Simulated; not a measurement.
# La2Co4B4, PBE: a self-consistent calculation at fixed positions

Program: an electronic-structure code (development build), plane waves with its own PAW datasets. The cell is strained, with displaced atoms. It was generated, and needn't be a real material.

## Input

Lengths are in Å, energies in eV and positions fractional. Keys for the starting density, mixing and convergence are left out.

```yaml
crystal:
  lattice:
    - [0.048529, 7.42868, 0.005715]
    - [3.702153, 0.024265, -0.019445]
    - [1.890676, 1.865266, -5.157042]
  atoms:
    - { symbol: La, position: [0.040324, 0.98766, 0.959785] }
    - { symbol: La, position: [0.48376, 0.910275, 0.984235] }
    - { symbol: Co, position: [0.327761, 0.225438, 0.527889] }
    - { symbol: Co, position: [0.900386, 0.296946, 0.494596] }
    - { symbol: Co, position: [0.093463, 0.760757, 0.517451] }
    - { symbol: Co, position: [0.639684, 0.667974, 0.517172] }
    - { symbol: B, position: [0.152169, 0.318628, 0.268057] }
    - { symbol: B, position: [0.684426, 0.399583, 0.229422] }
    - { symbol: B, position: [0.286928, 0.524631, 0.755412] }
    - { symbol: B, position: [0.815575, 0.683565, 0.726549] }
kpoints:
  mp_grid: { grid: [3, 5, 4], shift: [0.5, 0.5, 0.5] }
magnetization:
  spin_polarized: false
scf:
  occupations: { method: fermi_dirac }
  lower_state_search: "off"
hamiltonian:
  pseudopotentials: { kind: paw }
  xc: pbe
basis:
  ecutwfc: 420
```

## Result

- Free energy: -33627.3609 eV per cell, -3362.7361 eV per atom (its zero depends on the PAW datasets)
- Energy extrapolated to zero smearing: -33627.2401 eV per cell
- Valence electrons: 102
- k-points at the start of the run: 30
- Spin: not polarised

Electrons near each atom are the smooth valence density's integral over a sphere (radii in Å: La 1.40, Co 1.39, B 1.15). The spheres may overlap, only waves up to 11 Å⁻¹ are summed, and the values aren't ionic charges.

| Atom | Electrons |
|---|---|
| La 1 | 8.49 |
| La 2 | 8.29 |
| Co 3 | 16.95 |
| Co 4 | 17.16 |
| Co 5 | 17.22 |
| Co 6 | 16.70 |
| B 7 | 2.87 |
| B 8 | 2.37 |
| B 9 | 2.82 |
| B 10 | 2.79 |

Long-wave Fourier components of the smooth valence density, as its integral over the cell times exp(-iG·r), in electrons:

| h k l | d, Å | Re | Im |
|---|---|---|---|
| 1 0 0 | 6.991 | 9.25 | -4.36 |
| 0 0 1 | 5.149 | -45.9 | 8.15 |
| 1 0 1 | 5.037 | -5.73 | -1.68 |
| 1 0 -1 | 3.605 | -10.8 | -0.31 |
| 2 0 0 | 3.496 | 4.48 | -4.07 |
| 0 1 1 | 3.495 | 11.3 | 5.19 |
| 2 0 1 | 3.492 | 6.80 | -0.36 |
| 0 1 0 | 3.472 | -2.69 | 1.37 |
| 1 1 1 | 3.292 | 3.01 | 4.49 |
| 1 -1 0 | 3.249 | 8.46 | -8.17 |
| 1 1 0 | 2.986 | -4.89 | -12.4 |
| 1 -1 -1 | 2.983 | -8.40 | 4.89 |
| 1 0 2 | 2.734 | 3.66 | 1.71 |
| 2 1 1 | 2.639 | -33.8 | -1.84 |

This state isn't known to be the ground state.
